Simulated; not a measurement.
# Ba2B6NH3, PBE with spin-orbit coupling: a self-consistent calculation at fixed positions

Program: an electronic-structure code (development build), plane waves with its own PAW datasets. The cell is a known structure type with other elements put in, at an estimated volume. It was generated, and needn't be a real material.

## Input

Lengths are in Å, energies in eV and positions fractional. Keys for the starting density, mixing and convergence are left out.

```yaml
crystal:
  lattice:
    - [3.370096, 5.837176, 0.0]
    - [-3.370096, 5.837176, 0.0]
    - [0.0, 0.0, 3.711014]
  atoms:
    - { symbol: Ba, position: [0.3333, 0.3334, 0.0] }
    - { symbol: Ba, position: [0.6667, 0.6666, 0.0] }
    - { symbol: B, position: [0.1796, 0.0, 0.0] }
    - { symbol: B, position: [0.0, 0.8204, 0.0] }
    - { symbol: B, position: [0.8204, 0.1796, 0.0] }
    - { symbol: "N", position: [0.0, 0.0, 0.0] }
    - { symbol: B, position: [0.4486, 0.5514, 0.5] }
    - { symbol: B, position: [0.5514, 0.0, 0.5] }
    - { symbol: B, position: [0.0, 0.4486, 0.5] }
    - { symbol: H, position: [0.308161, 0.691839, 0.5] }
    - { symbol: H, position: [0.691839, 0.0, 0.5] }
    - { symbol: H, position: [0.0, 0.308161, 0.5] }
kpoints:
  mp_grid: { grid: [3, 3, 5], shift: [0.0, 0.0, 0.5] }
magnetization:
  noncollinear: true
  spin_orbit: true
scf:
  occupations: { method: fermi_dirac }
hamiltonian:
  pseudopotentials: { kind: paw_fr }
  xc: pbe
basis:
  ecutwfc: 420
```

## Result

- Free energy: -13251.2486 eV per cell, -1104.2707 eV per atom (its zero depends on the PAW datasets)
- Energy extrapolated to zero smearing: -13251.1319 eV per cell
- Valence electrons: 46
- k-points at the start of the run: 12
- Spin: spinor wavefunctions, with every site's spin moment under 0.01 μB

Electrons near each atom are the smooth valence density's integral over a sphere (radii in Å: Ba 1.40, B 1.15, N 1.02, H 0.66). The spheres may overlap, only waves up to 11 Å⁻¹ are summed, and the values aren't ionic charges.

| Atom | Electrons |
|---|---|
| Ba 1 | 7.59 |
| Ba 2 | 7.59 |
| B 3 | 3.82 |
| B 4 | 3.82 |
| B 5 | 3.82 |
| N 6 | 6.25 |
| B 7 | 2.95 |
| B 8 | 2.95 |
| B 9 | 2.95 |
| H 10 | 1.01 |
| H 11 | 1.01 |
| H 12 | 1.01 |

Long-wave Fourier components of the smooth valence density, as its integral over the cell times exp(-iG·r), in electrons:

| h k l | d, Å | Re | Im |
|---|---|---|---|
| 0 1 0 | 5.837 | -0.48 | 0.00 |
| 1 0 0 | 5.837 | -0.48 | 0.00 |
| 1 1 0 | 5.837 | -0.48 | 0.00 |
| 0 0 1 | 3.711 | 11.0 | 0.00 |
| 1 2 0 | 3.370 | 9.16 | 1.80 |
| 1 -1 0 | 3.370 | 9.16 | 1.80 |
| 2 1 0 | 3.370 | 9.16 | -1.80 |
| 0 1 1 | 3.132 | 3.54 | 0.00 |
| 0 1 -1 | 3.132 | 3.54 | 0.00 |
| 1 0 1 | 3.132 | 3.55 | 0.00 |
| 1 0 -1 | 3.132 | 3.55 | 0.00 |
| 1 1 1 | 3.132 | 3.55 | 0.00 |
| 1 1 -1 | 3.132 | 3.55 | 0.00 |
| 0 2 0 | 2.919 | 2.69 | 0.00 |

This state isn't known to be the ground state.
